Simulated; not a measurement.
# Br6TeCs2, a composed functional: a self-consistent calculation at fixed positions

Program: an electronic-structure code (development build), plane waves with its own PAW datasets. The cell is a known structure type with other elements put in, at an estimated volume. It was generated, and needn't be a real material.

## Input

Lengths are in Å, energies in eV and positions fractional. Keys for the starting density, mixing and convergence are left out.

```yaml
crystal:
  lattice:
    - [0.0, 5.517315, 5.517315]
    - [5.517315, 0.0, 5.517315]
    - [5.517315, 5.517315, 0.0]
  atoms:
    - { symbol: Br, position: [0.7518, 0.2482, 0.2482] }
    - { symbol: Br, position: [0.2482, 0.7518, 0.2482] }
    - { symbol: Br, position: [0.2482, 0.7518, 0.7518] }
    - { symbol: Br, position: [0.7518, 0.2482, 0.7518] }
    - { symbol: Br, position: [0.2482, 0.2482, 0.7518] }
    - { symbol: Br, position: [0.7518, 0.7518, 0.2482] }
    - { symbol: Te, position: [0.0, 0.0, 0.0] }
    - { symbol: Cs, position: [0.25, 0.25, 0.25] }
    - { symbol: Cs, position: [0.75, 0.75, 0.75] }
kpoints:
  mp_grid: { grid: [2, 2, 2], shift: [0, 0, 0] }
magnetization:
  spin_polarized: false
scf:
  occupations: { method: cold, width: 0.045 }
hamiltonian:
  pseudopotentials: { kind: paw }
  xc: { preset: r2scan0, exx: 0.185 }
basis:
  ecutwfc: 500
```

## Result

The hybrid ran on the mesh above. Its free energy and density were then corrected to a 3×3×3 mesh, by adding the change that an r2SCAN run showed between the two meshes.

- Free energy: -35132.7475 eV per cell, -3903.6386 eV per atom (its zero depends on the PAW datasets)
- Valence electrons: 76
- k-points at the start of the run: 3
- Spin: not polarised

Electrons near each atom are the smooth valence density's integral over a sphere (radii in Å: Br 1.40, Te 1.40, Cs 1.40). The spheres may overlap, only waves up to 11 Å⁻¹ are summed, and the values aren't ionic charges.

| Atom | Electrons |
|---|---|
| Br 1 | 6.06 |
| Br 2 | 6.06 |
| Br 3 | 6.06 |
| Br 4 | 6.06 |
| Br 5 | 6.06 |
| Br 6 | 6.06 |
| Te 7 | 13.71 |
| Cs 8 | 6.67 |
| Cs 9 | 6.67 |

Long-wave Fourier components of the smooth valence density, as its integral over the cell times exp(-iG·r), in electrons:

| h k l | d, Å | Re | Im |
|---|---|---|---|
| 0 0 1 | 6.371 | 14.0 | 0.00 |
| 0 1 0 | 6.371 | 14.0 | 0.00 |
| 1 0 0 | 6.371 | 14.0 | 0.00 |
| 1 1 1 | 6.371 | 14.0 | 0.00 |
| 0 1 1 | 5.517 | 11.5 | 0.00 |
| 1 0 1 | 5.517 | 11.5 | 0.00 |
| 1 1 0 | 5.517 | 11.5 | 0.00 |
| 0 1 -1 | 3.901 | 11.6 | 0.00 |
| 1 0 -1 | 3.901 | 11.6 | 0.00 |
| 1 1 2 | 3.901 | 11.6 | 0.00 |
| 1 2 1 | 3.901 | 11.6 | 0.00 |
| 1 -1 0 | 3.901 | 11.6 | 0.00 |
| 2 1 1 | 3.901 | 11.6 | 0.00 |
| 0 1 2 | 3.327 | 9.87 | 0.00 |

This state isn't known to be the ground state.
